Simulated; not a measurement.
# ZnBr2, a composed functional: a self-consistent calculation at fixed positions

Program: an electronic-structure code (development build), plane waves with its own PAW datasets. The cell is a known structure type with other elements put in, at an estimated volume. It was generated, and needn't be a real material.

## Input

Lengths are in Å, energies in eV and positions fractional. Keys for the starting density, mixing and convergence are left out.

```yaml
crystal:
  lattice:
    - [1.195359, -3.675667, 0.0]
    - [0.0, 2.032202, -3.287793]
    - [6.248916, 0.0, 0.0]
  atoms:
    - { symbol: Zn, position: [0.0, 0.0, 0.0] }
    - { symbol: Br, position: [0.5, 0.75, 0.75] }
    - { symbol: Br, position: [0.5, 0.25, 0.25] }
kpoints:
  mp_grid: { grid: [6, 6, 3], shift: [0.0, 0.0, 0.0] }
magnetization:
  spin_polarized: false
scf:
  occupations: { method: fermi_dirac }
  lower_state_search: "off"
hamiltonian:
  pseudopotentials: { kind: paw }
  xc:
    exchange: { pbe: { weight: 1.0, kappa: 0.97, mu: 0.1238 } }
    correlation: pbesol
basis:
  ecutwfc: 420
```

## Result

- Free energy: -8758.8509 eV per cell, -2919.6170 eV per atom (its zero depends on the PAW datasets)
- Energy extrapolated to zero smearing: -8758.8509 eV per cell
- Valence electrons: 26
- k-points at the start of the run: 34
- Spin: not polarised

Electrons near each atom are the smooth valence density's integral over a sphere (radii in Å: Zn 1.40, Br 1.40). The spheres may overlap, only waves up to 11 Å⁻¹ are summed, and the values aren't ionic charges.

| Atom | Electrons |
|---|---|
| Zn 1 | 10.98 |
| Br 2 | 6.08 |
| Br 3 | 6.08 |

Long-wave Fourier components of the smooth valence density, as its integral over the cell times exp(-iG·r), in electrons:

| h k l | d, Å | Re | Im |
|---|---|---|---|
| 0 0 1 | 5.837 | 10.6 | 0.00 |
| 1 0 1 | 3.288 | 8.73 | 0.00 |
| 0 1 0 | 3.288 | 8.73 | 0.00 |
| 1 -1 0 | 3.288 | 8.73 | 0.00 |
| 0 1 1 | 3.127 | 2.40 | 0.00 |
| 1 0 0 | 3.127 | 2.40 | 0.00 |
| 1 -1 1 | 3.127 | 2.40 | 0.00 |
| 0 0 2 | 2.918 | 2.91 | 0.00 |
| 1 -1 -1 | 2.659 | 12.2 | 0.00 |
| 0 1 -1 | 2.659 | 12.2 | 0.00 |
| 1 0 2 | 2.659 | 12.2 | 0.00 |
| 0 1 2 | 2.420 | 7.30 | 0.00 |
| 1 0 -1 | 2.420 | 7.30 | 0.00 |
| 1 -1 2 | 2.420 | 7.30 | 0.00 |

This state isn't known to be the ground state.
